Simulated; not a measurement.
# TlAlF4I4Ag4, a composed functional: a self-consistent calculation at fixed positions

Program: an electronic-structure code (development build), plane waves with its own PAW datasets. The cell is a stack of two films. It was generated, and needn't be a real material.

## Input

Lengths are in Å, energies in eV and positions fractional. Keys for the starting density, mixing and convergence are left out.

```yaml
crystal:
  lattice:
    - [4.177497, -0.0591, 0.064324]
    - [0.099867, -6.791177, 0.164472]
    - [0.202662, -0.30666, 12.934554]
  atoms:
    - { symbol: Tl, position: [0.97703, 0.492228, 0.174423] }
    - { symbol: Al, position: [0.478831, 0.98483, 0.061629] }
    - { symbol: F, position: [0.518566, 0.990825, 0.172071] }
    - { symbol: F, position: [0.96185, 0.98084, 0.055207] }
    - { symbol: F, position: [0.50531, 0.693554, 0.055199] }
    - { symbol: F, position: [0.4843, 0.298255, 0.051062] }
    - { symbol: I, position: [0.054656, 0.375322, 0.354605] }
    - { symbol: I, position: [0.556796, 0.336168, 0.728679] }
    - { symbol: I, position: [0.607119, 0.862162, 0.476759] }
    - { symbol: I, position: [0.093974, 0.834624, 0.846894] }
    - { symbol: Ag, position: [0.053083, 0.99769, 0.347311] }
    - { symbol: Ag, position: [0.581909, 0.005751, 0.723704] }
    - { symbol: Ag, position: [0.577144, 0.497117, 0.484239] }
    - { symbol: Ag, position: [0.065067, 0.496254, 0.854155] }
kpoints:
  mp_grid: { grid: [4, 3, 2], shift: [0.0, 0.0, 0.5] }
magnetization:
  spin_polarized: false
scf:
  occupations: { method: fermi_dirac, width: 0.0739 }
  lower_state_search: "off"
hamiltonian:
  pseudopotentials: { kind: paw }
  xc:
    exchange: { pbe: { weight: 1.0, kappa: 0.527, mu: 0.2273 } }
    correlation: lyp
basis:
  ecutwfc: 420
```

## Result

- Free energy: -75561.7855 eV per cell, -5397.2704 eV per atom (its zero depends on the PAW datasets)
- Energy extrapolated to zero smearing: -75561.7854 eV per cell
- Valence electrons: 188
- k-points at the start of the run: 12
- Spin: not polarised

Electrons near each atom are the smooth valence density's integral over a sphere (radii in Å: Tl 1.40, Al 1.40, F 0.96, I 1.40, Ag 1.40). The spheres may overlap, only waves up to 11 Å⁻¹ are summed, and the values aren't ionic charges.

| Atom | Electrons |
|---|---|
| Tl 1 | 11.32 |
| Al 2 | 4.37 |
| F 3 | 6.86 |
| F 4 | 6.68 |
| F 5 | 6.64 |
| F 6 | 6.61 |
| I 7 | 15.36 |
| I 8 | 15.34 |
| I 9 | 15.21 |
| I 10 | 15.30 |
| Ag 11 | 18.03 |
| Ag 12 | 18.31 |
| Ag 13 | 18.09 |
| Ag 14 | 18.19 |

Long-wave Fourier components of the smooth valence density, as its integral over the cell times exp(-iG·r), in electrons:

| h k l | d, Å | Re | Im |
|---|---|---|---|
| 0 0 1 | 12.919 | -8.76 | 5.27 |
| 0 1 0 | 6.783 | -1.25 | 0.59 |
| 0 0 2 | 6.460 | -11.7 | 30.7 |
| 0 1 1 | 6.126 | -4.96 | 3.65 |
| 0 1 -1 | 5.892 | 1.14 | 6.24 |
| 0 1 2 | 4.792 | -19.4 | 13.3 |
| 0 1 -2 | 4.571 | -5.28 | 26.8 |
| 0 0 3 | 4.306 | -19.0 | -50.6 |
| 1 0 0 | 4.175 | -2.37 | 7.58 |
| 1 0 1 | 4.008 | 15.1 | -39.6 |
| 1 0 -1 | 3.938 | 23.8 | 6.18 |
| 0 1 3 | 3.716 | 17.2 | -43.0 |
| 1 1 0 | 3.600 | -7.37 | 7.96 |
| 0 1 -3 | 3.560 | 37.9 | -15.2 |

This state isn't known to be the ground state.
